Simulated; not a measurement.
# Ca4H8, r2SCAN: a self-consistent calculation at fixed positions

Program: an electronic-structure code (development build), plane waves with its own PAW datasets. The cell is strained, with displaced atoms. It was generated, and needn't be a real material.

## Input

Lengths are in Å, energies in eV and positions fractional. Keys for the starting density, mixing and convergence are left out.

```yaml
crystal:
  lattice:
    - [6.1498, -0.000512, 0.000553]
    - [-0.000309, 3.710847, -4.4e-05]
    - [0.000632, -8.4e-05, 7.039485]
  atoms:
    - { symbol: Ca, position: [0.25494, 0.203569, 0.380751] }
    - { symbol: Ca, position: [0.212503, 0.806147, 0.860492] }
    - { symbol: Ca, position: [0.762426, 0.319523, 0.149142] }
    - { symbol: Ca, position: [0.739938, 0.714457, 0.602456] }
    - { symbol: H, position: [0.182426, 0.315423, 0.117235] }
    - { symbol: H, position: [0.350843, 0.71155, 0.595478] }
    - { symbol: H, position: [0.629925, 0.206656, 0.443813] }
    - { symbol: H, position: [0.837413, 0.735974, 0.948796] }
    - { symbol: H, position: [0.043673, 0.206765, 0.706111] }
    - { symbol: H, position: [0.467541, 0.78618, 0.16298] }
    - { symbol: H, position: [0.523514, 0.260214, 0.856086] }
    - { symbol: H, position: [0.973212, 0.747358, 0.34613] }
kpoints:
  mp_grid: { grid: [3, 5, 3], shift: [0.5, 0.5, 0.5] }
magnetization:
  spin_polarized: false
scf:
  occupations: { method: gaussian, width: 0.1891 }
  lower_state_search: "off"
hamiltonian:
  pseudopotentials: { kind: paw }
  xc: r2scan
basis:
  ecutwfc: 500
```

## Result

- Free energy: -7420.7203 eV per cell, -618.3934 eV per atom (its zero depends on the PAW datasets)
- Energy extrapolated to zero smearing: -7420.7203 eV per cell
- Valence electrons: 48
- k-points at the start of the run: 23
- Spin: not polarised

Electrons near each atom are the smooth valence density's integral over a sphere (radii in Å: Ca 1.40, H 0.66). The spheres may overlap, only waves up to 11 Å⁻¹ are summed, and the values aren't ionic charges.

| Atom | Electrons |
|---|---|
| Ca 1 | 8.43 |
| Ca 2 | 8.40 |
| Ca 3 | 8.38 |
| Ca 4 | 8.36 |
| H 5 | 0.68 |
| H 6 | 0.68 |
| H 7 | 0.69 |
| H 8 | 0.66 |
| H 9 | 0.65 |
| H 10 | 0.61 |
| H 11 | 0.61 |
| H 12 | 0.65 |

Long-wave Fourier components of the smooth valence density, as the integral over the cell of the density times exp(-iG·r), in electrons:

| h k l | d, Å | Re | Im |
|---|---|---|---|
| 0 0 1 | 7.040 | -2.27 | -1.07 |
| 1 0 0 | 6.150 | 1.36 | -0.14 |
| 1 0 1 | 4.632 | 3.97 | 0.06 |
| 1 0 -1 | 4.631 | 0.11 | -1.29 |
| 0 1 0 | 3.711 | -0.10 | 0.40 |
| 0 0 2 | 3.520 | -0.60 | 0.24 |
| 0 1 -1 | 3.283 | 14.0 | -1.83 |
| 0 1 1 | 3.283 | -15.6 | 1.60 |
| 1 -1 0 | 3.178 | 1.08 | -7.93 |
| 1 1 0 | 3.177 | -0.77 | -6.02 |
| 2 0 0 | 3.075 | -20.3 | -2.08 |
| 1 0 2 | 3.055 | 18.1 | 2.68 |
| 1 0 -2 | 3.055 | -20.2 | 0.08 |
| 1 -1 1 | 2.896 | -12.1 | -0.46 |

This state isn't known to be the ground state.
